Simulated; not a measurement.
# Pd6Pb3TlAs2, BLYP: a self-consistent calculation at fixed positions

Program: an electronic-structure code (development build), plane waves with its own PAW datasets. The cell is a crystal's, with a point defect. It was generated, and needn't be a real material.

## Input

Lengths are in Å, energies in eV and positions fractional. Keys for the starting density, mixing and convergence are left out.

```yaml
crystal:
  lattice:
    - [5.860035, 3.444236, -0.0499]
    - [5.877107, -3.47374, 0.084342]
    - [-0.016871, 0.11364, -5.952561]
  atoms:
    - { symbol: Pd, position: [0.930476, 0.059993, 0.968507] }
    - { symbol: Pd, position: [0.056136, 0.942448, 0.474557] }
    - { symbol: Pb, position: [0.655846, 0.973735, 0.682675] }
    - { symbol: Tl, position: [0.339772, 0.02787, 0.201218] }
    - { symbol: Pb, position: [0.003542, 0.350224, 0.704715] }
    - { symbol: Pb, position: [0.992795, 0.656088, 0.211978] }
    - { symbol: As, position: [0.277449, 0.73043, 0.7898] }
    - { symbol: As, position: [0.706287, 0.288442, 0.320886] }
    - { symbol: Pd, position: [0.443852, 0.321577, 0.009485] }
    - { symbol: Pd, position: [0.577169, 0.672994, 0.522335] }
    - { symbol: Pd, position: [0.654813, 0.588341, 0.990426] }
    - { symbol: Pd, position: [0.33016, 0.424673, 0.488984] }
kpoints:
  mp_grid: { grid: [3, 3, 3], shift: [0.0, 0.0, 0.0] }
magnetization:
  spin_polarized: false
scf:
  occupations: { method: fermi_dirac }
  lower_state_search: "off"
hamiltonian:
  pseudopotentials: { kind: paw }
  xc: blyp
basis:
  ecutwfc: 420
```

## Result

- Free energy: -98937.1510 eV per cell, -8244.7626 eV per atom (its zero depends on the PAW datasets)
- Energy extrapolated to zero smearing: -98937.0905 eV per cell
- Valence electrons: 193
- k-points at the start of the run: 14
- Spin: not polarised

Electrons near each atom are the smooth valence density's integral over a sphere (radii in Å: Pd 1.40, Pb 1.40, Tl 1.40, As 1.40). The spheres may overlap, only waves up to 11 Å⁻¹ are summed, and the values aren't ionic charges.

| Atom | Electrons |
|---|---|
| Pd 1 | 17.37 |
| Pd 2 | 17.44 |
| Pb 3 | 12.14 |
| Tl 4 | 11.35 |
| Pb 5 | 12.10 |
| Pb 6 | 12.10 |
| As 7 | 14.25 |
| As 8 | 14.22 |
| Pd 9 | 17.34 |
| Pd 10 | 17.48 |
| Pd 11 | 17.33 |
| Pd 12 | 17.42 |

Long-wave Fourier components of the smooth valence density, as its integral over the cell times exp(-iG·r), in electrons:

| h k l | d, Å | Re | Im |
|---|---|---|---|
| 0 1 0 | 5.970 | -8.41 | 1.22 |
| 0 0 1 | 5.949 | -4.38 | 2.76 |
| 1 0 0 | 5.945 | -11.3 | 2.85 |
| 1 1 0 | 5.868 | 32.0 | 1.38 |
| 0 1 -1 | 4.292 | 11.7 | -11.9 |
| 1 0 1 | 4.270 | 1.41 | 10.1 |
| 1 1 -1 | 4.190 | -7.22 | -1.58 |
| 1 1 1 | 4.166 | 8.13 | 0.25 |
| 1 0 -1 | 4.143 | -4.17 | 10.2 |
| 0 1 1 | 4.140 | -10.2 | -9.24 |
| 1 -1 0 | 3.457 | 25.2 | -0.83 |
| 1 2 0 | 3.412 | 37.0 | 0.22 |
| 2 1 0 | 3.398 | 33.6 | 0.90 |
| 1 -1 1 | 3.040 | -34.6 | -16.4 |

This state isn't known to be the ground state.
